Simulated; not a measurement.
# Se16Ga8Cd4, r2SCAN: a self-consistent calculation at fixed positions

Program: an electronic-structure code (development build), plane waves with its own PAW datasets. The cell is a slab in vacuum. It was generated, and needn't be a real material.

## Input

Lengths are in Å, energies in eV and positions fractional. Keys for the starting density, mixing and convergence are left out.

```yaml
crystal:
  lattice:
    - [6.927734, 0.0, 0.0]
    - [2.185289, 5.270236, 0.0]
    - [0.0, 0.0, 37.35747963]
  atoms:
    - { symbol: Se, position: [0.759432, 0.34585, 0.22753141] }
    - { symbol: Se, position: [0.145865, 0.049943, 0.37169626] }
    - { symbol: Se, position: [0.545587, 0.726506, 0.51429401] }
    - { symbol: Se, position: [0.911682, 0.42743, 0.64926471] }
    - { symbol: Se, position: [0.55007, 0.365636, 0.32759445] }
    - { symbol: Se, position: [0.942289, 0.083474, 0.46708036] }
    - { symbol: Se, position: [0.308168, 0.793903, 0.60953422] }
    - { symbol: Se, position: [0.712219, 0.463363, 0.75078238] }
    - { symbol: Se, position: [0.950074, 0.766723, 0.29423322] }
    - { symbol: Se, position: [0.336853, 0.450377, 0.4376538] }
    - { symbol: Se, position: [0.713235, 0.140115, 0.58019201] }
    - { symbol: Se, position: [0.116766, 0.838966, 0.71599215] }
    - { symbol: Se, position: [0.378335, 0.017194, 0.26942109] }
    - { symbol: Se, position: [0.777989, 0.749967, 0.40564546] }
    - { symbol: Se, position: [0.183659, 0.419024, 0.54612289] }
    - { symbol: Se, position: [0.539519, 0.145272, 0.68828236] }
    - { symbol: Ga, position: [0.866328, 0.449706, 0.35183101] }
    - { symbol: Ga, position: [0.244924, 0.176567, 0.48935702] }
    - { symbol: Ga, position: [0.631457, 0.860232, 0.63221279] }
    - { symbol: Ga, position: [0.014297, 0.567472, 0.77246859] }
    - { symbol: Cd, position: [0.247352, 0.802325, 0.31495354] }
    - { symbol: Cd, position: [0.654979, 0.49063, 0.45566748] }
    - { symbol: Cd, position: [0.049392, 0.194273, 0.5968718] }
    - { symbol: Cd, position: [0.423032, 0.89699, 0.73496676] }
    - { symbol: Ga, position: [0.085522, 0.437913, 0.24287649] }
    - { symbol: Ga, position: [0.461485, 0.149869, 0.38236239] }
    - { symbol: Ga, position: [0.833761, 0.840802, 0.52451524] }
    - { symbol: Ga, position: [0.233712, 0.530111, 0.6651101] }
kpoints:
  mp_grid: { grid: [3, 4, 1], shift: [0.0, 0.0, 0.0] }
magnetization:
  spin_polarized: false
scf:
  occupations: { method: fermi_dirac }
  lower_state_search: "off"
hamiltonian:
  pseudopotentials: { kind: paw }
  xc: r2scan
efield:
  axis: 3
  dipole_correction: true
basis:
  ecutwfc: 500
```

## Result

- Free energy: -151051.9908 eV per cell, -5394.7140 eV per atom (its zero depends on the PAW datasets)
- Energy extrapolated to zero smearing: -151051.8206 eV per cell
- Valence electrons: 440
- k-points at the start of the run: 7
- Spin: not polarised

Electrons near each atom are the smooth valence density's integral over a sphere (radii in Å: Se 1.40, Ga 1.40, Cd 1.40). The spheres may overlap, only waves up to 11 Å⁻¹ are summed, and the values aren't ionic charges.

| Atom | Electrons |
|---|---|
| Se 1 | 14.67 |
| Se 2 | 15.08 |
| Se 3 | 15.03 |
| Se 4 | 15.10 |
| Se 5 | 14.95 |
| Se 6 | 15.01 |
| Se 7 | 15.08 |
| Se 8 | 14.93 |
| Se 9 | 15.05 |
| Se 10 | 15.05 |
| Se 11 | 14.96 |
| Se 12 | 15.04 |
| Se 13 | 14.87 |
| Se 14 | 14.96 |
| Se 15 | 14.94 |
| Se 16 | 15.00 |
| Ga 17 | 11.74 |
| Ga 18 | 11.76 |
| Ga 19 | 11.76 |
| Ga 20 | 11.60 |
| Cd 21 | 19.11 |
| Cd 22 | 18.97 |
| Cd 23 | 19.07 |
| Cd 24 | 18.82 |
| Ga 25 | 11.63 |
| Ga 26 | 11.80 |
| Ga 27 | 11.75 |
| Ga 28 | 11.77 |

Long-wave Fourier components of the smooth valence density, as its integral over the cell times exp(-iG·r), in electrons:

| h k l | d, Å | Re | Im |
|---|---|---|---|
| 0 0 1 | 37.358 | -244 | 2.22 |
| 0 0 2 | 18.679 | -47.2 | -0.27 |
| 0 0 3 | 12.453 | 69.1 | -1.91 |
| 0 0 4 | 9.339 | 38.4 | -2.05 |
| 0 0 5 | 7.471 | -23.8 | 2.61 |
| 1 0 0 | 6.399 | 5.87 | -6.46 |
| 1 0 1 | 6.308 | 2.08 | -2.27 |
| 1 0 -1 | 6.308 | 1.46 | 6.11 |
| 0 0 6 | 6.226 | -31.0 | 16.2 |
| 1 0 2 | 6.054 | -5.19 | 7.57 |
| 1 0 -2 | 6.054 | -2.99 | 26.2 |
| 1 0 3 | 5.692 | 5.86 | -0.88 |
| 1 0 -3 | 5.692 | -16.0 | -58.6 |
| 0 0 7 | 5.337 | -2.77 | -38.3 |

This state isn't known to be the ground state.
